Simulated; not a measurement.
# Ir4As8, r2SCAN: a self-consistent calculation at fixed positions

Program: an electronic-structure code (development build), plane waves with its own PAW datasets. The cell is a slab in vacuum. It was generated, and needn't be a real material.

## Input

Lengths are in Å, energies in eV and positions fractional. Keys for the starting density, mixing and convergence are left out.

```yaml
crystal:
  lattice:
    - [6.122144, 0.0, 0.0]
    - [2.372147, 5.859205, 0.0]
    - [0.0, 0.0, 22.53327093]
  atoms:
    - { symbol: Ir, position: [0.714673, 0.303726, 0.48055878] }
    - { symbol: Ir, position: [0.288065, 0.164544, 0.61207998] }
    - { symbol: Ir, position: [0.298355, 0.686702, 0.48149212] }
    - { symbol: Ir, position: [0.739007, 0.783854, 0.62278002] }
    - { symbol: As, position: [0.687276, 0.139263, 0.58535463] }
    - { symbol: As, position: [0.352825, 0.292395, 0.44767095] }
    - { symbol: As, position: [0.363404, 0.807586, 0.38201509] }
    - { symbol: As, position: [0.672764, 0.671878, 0.52004384] }
    - { symbol: As, position: [0.849039, 0.360289, 0.37721998] }
    - { symbol: As, position: [0.163731, 0.123882, 0.52250596] }
    - { symbol: As, position: [0.166341, 0.626311, 0.58932114] }
    - { symbol: As, position: [0.854285, 0.855403, 0.44301501] }
kpoints:
  mp_grid: { grid: [3, 3, 1], shift: [0.5, 0.0, 0.0] }
magnetization:
  spin_polarized: false
scf:
  occupations: { method: fermi_dirac, width: 0.045 }
  lower_state_search: "off"
hamiltonian:
  pseudopotentials: { kind: paw }
  xc: r2scan
efield:
  axis: 3
  dipole_correction: true
  amplitude: -0.242
basis:
  ecutwfc: 500
```

## Result

- Free energy: -86704.9909 eV per cell, -7225.4159 eV per atom (its zero depends on the PAW datasets)
- Energy extrapolated to zero smearing: -86704.9473 eV per cell
- Valence electrons: 188
- k-points at the start of the run: 5
- Spin: not polarised

Electrons near each atom are the smooth valence density's integral over a sphere (radii in Å: Ir 1.40, As 1.40). The spheres may overlap, only waves up to 11 Å⁻¹ are summed, and the values aren't ionic charges.

| Atom | Electrons |
|---|---|
| Ir 1 | 16.10 |
| Ir 2 | 15.98 |
| Ir 3 | 16.08 |
| Ir 4 | 15.91 |
| As 5 | 14.17 |
| As 6 | 14.14 |
| As 7 | 13.69 |
| As 8 | 14.27 |
| As 9 | 13.63 |
| As 10 | 14.34 |
| As 11 | 13.83 |
| As 12 | 13.81 |

Long-wave Fourier components of the smooth valence density, as its integral over the cell times exp(-iG·r), in electrons:

| h k l | d, Å | Re | Im |
|---|---|---|---|
| 0 0 1 | 22.533 | -163 | 7.74 |
| 0 0 2 | 11.267 | 99.9 | -10.9 |
| 0 0 3 | 7.511 | -30.5 | 7.37 |
| 0 1 0 | 5.859 | 3.31 | 2.95 |
| 1 0 0 | 5.675 | -10.6 | 2.39 |
| 0 1 1 | 5.671 | -2.89 | 7.57 |
| 0 1 -1 | 5.671 | -0.60 | -10.6 |
| 0 0 4 | 5.633 | -16.1 | 1.87 |
| 1 0 1 | 5.503 | 9.86 | -1.87 |
| 1 0 -1 | 5.503 | 9.49 | -0.51 |
| 0 1 2 | 5.198 | -1.38 | -14.8 |
| 0 1 -2 | 5.198 | -2.97 | 11.5 |
| 1 1 0 | 5.157 | -1.93 | -2.82 |
| 1 0 2 | 5.068 | -8.08 | -1.07 |

This state isn't known to be the ground state.
